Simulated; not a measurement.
# Cs2ZnNaF6, PBE: a self-consistent calculation at fixed positions

Program: an electronic-structure code (development build), plane waves with its own PAW datasets. The cell is a known structure type with other elements put in, then strained and with its atoms displaced. It was generated, and needn't be a real material.

## Input

Lengths are in Å, energies in eV and positions fractional. Keys for the starting density, mixing and convergence are left out.

```yaml
crystal:
  lattice:
    - [-0.078036, 4.231102, 4.331035]
    - [4.326364, -0.052382, 4.305381]
    - [4.328823, 4.207908, -0.054842]
  atoms:
    - { symbol: Cs, position: [0.251384, 0.241724, 0.285267] }
    - { symbol: Cs, position: [0.698935, 0.733519, 0.765821] }
    - { symbol: Zn, position: [0.004019, 0.03025, 0.011793] }
    - { symbol: Na, position: [0.488004, 0.473374, 0.503527] }
    - { symbol: F, position: [0.740758, 0.185815, 0.247403] }
    - { symbol: F, position: [0.232161, 0.78848, 0.212009] }
    - { symbol: F, position: [0.210522, 0.774584, 0.819915] }
    - { symbol: F, position: [0.790906, 0.192973, 0.735204] }
    - { symbol: F, position: [0.185541, 0.213836, 0.764866] }
    - { symbol: F, position: [0.821116, 0.735187, 0.235498] }
kpoints:
  mp_grid: { grid: [4, 4, 4], shift: [0.5, 0.0, 0.5] }
magnetization:
  spin_polarized: false
scf:
  occupations: { method: fermi_dirac }
  lower_state_search: "off"
hamiltonian:
  pseudopotentials: { kind: paw }
  xc: pbe
basis:
  ecutwfc: 420
```

## Result

- Free energy: -21002.0550 eV per cell, -2100.2055 eV per atom (its zero depends on the PAW datasets)
- Energy extrapolated to zero smearing: -21001.9300 eV per cell
- Valence electrons: 81
- k-points at the start of the run: 32
- Spin: not polarised

Electrons near each atom are the smooth valence density's integral over a sphere (radii in Å: Cs 1.40, Zn 1.40, Na 1.40, F 0.96). The spheres may overlap, only waves up to 11 Å⁻¹ are summed, and the values aren't ionic charges.

| Atom | Electrons |
|---|---|
| Cs 1 | 6.75 |
| Cs 2 | 6.74 |
| Zn 3 | 13.26 |
| Na 4 | 8.27 |
| F 5 | 6.75 |
| F 6 | 6.73 |
| F 7 | 6.67 |
| F 8 | 6.66 |
| F 9 | 6.84 |
| F 10 | 6.64 |

Long-wave Fourier components of the smooth valence density, as its integral over the cell times exp(-iG·r), in electrons:

| h k l | d, Å | Re | Im |
|---|---|---|---|
| 1 0 0 | 5.034 | 9.48 | -1.18 |
| 0 0 1 | 4.998 | 6.63 | -0.94 |
| 0 1 0 | 4.997 | 10.3 | -2.37 |
| 1 1 1 | 4.915 | 14.6 | -3.28 |
| 0 1 1 | 4.365 | 19.9 | 5.14 |
| 1 1 0 | 4.345 | 20.4 | -0.91 |
| 1 0 1 | 4.245 | 19.2 | -2.64 |
| 1 0 -1 | 3.109 | 12.4 | -3.22 |
| 1 -1 0 | 3.071 | 11.2 | 0.33 |
| 1 2 1 | 3.051 | 11.9 | -2.78 |
| 0 1 -1 | 3.047 | 10.2 | 4.77 |
| 2 1 1 | 3.026 | 11.6 | 1.16 |
| 1 1 2 | 3.017 | 11.2 | -2.88 |
| 1 -1 -1 | 2.649 | 4.23 | -1.02 |

This state isn't known to be the ground state.
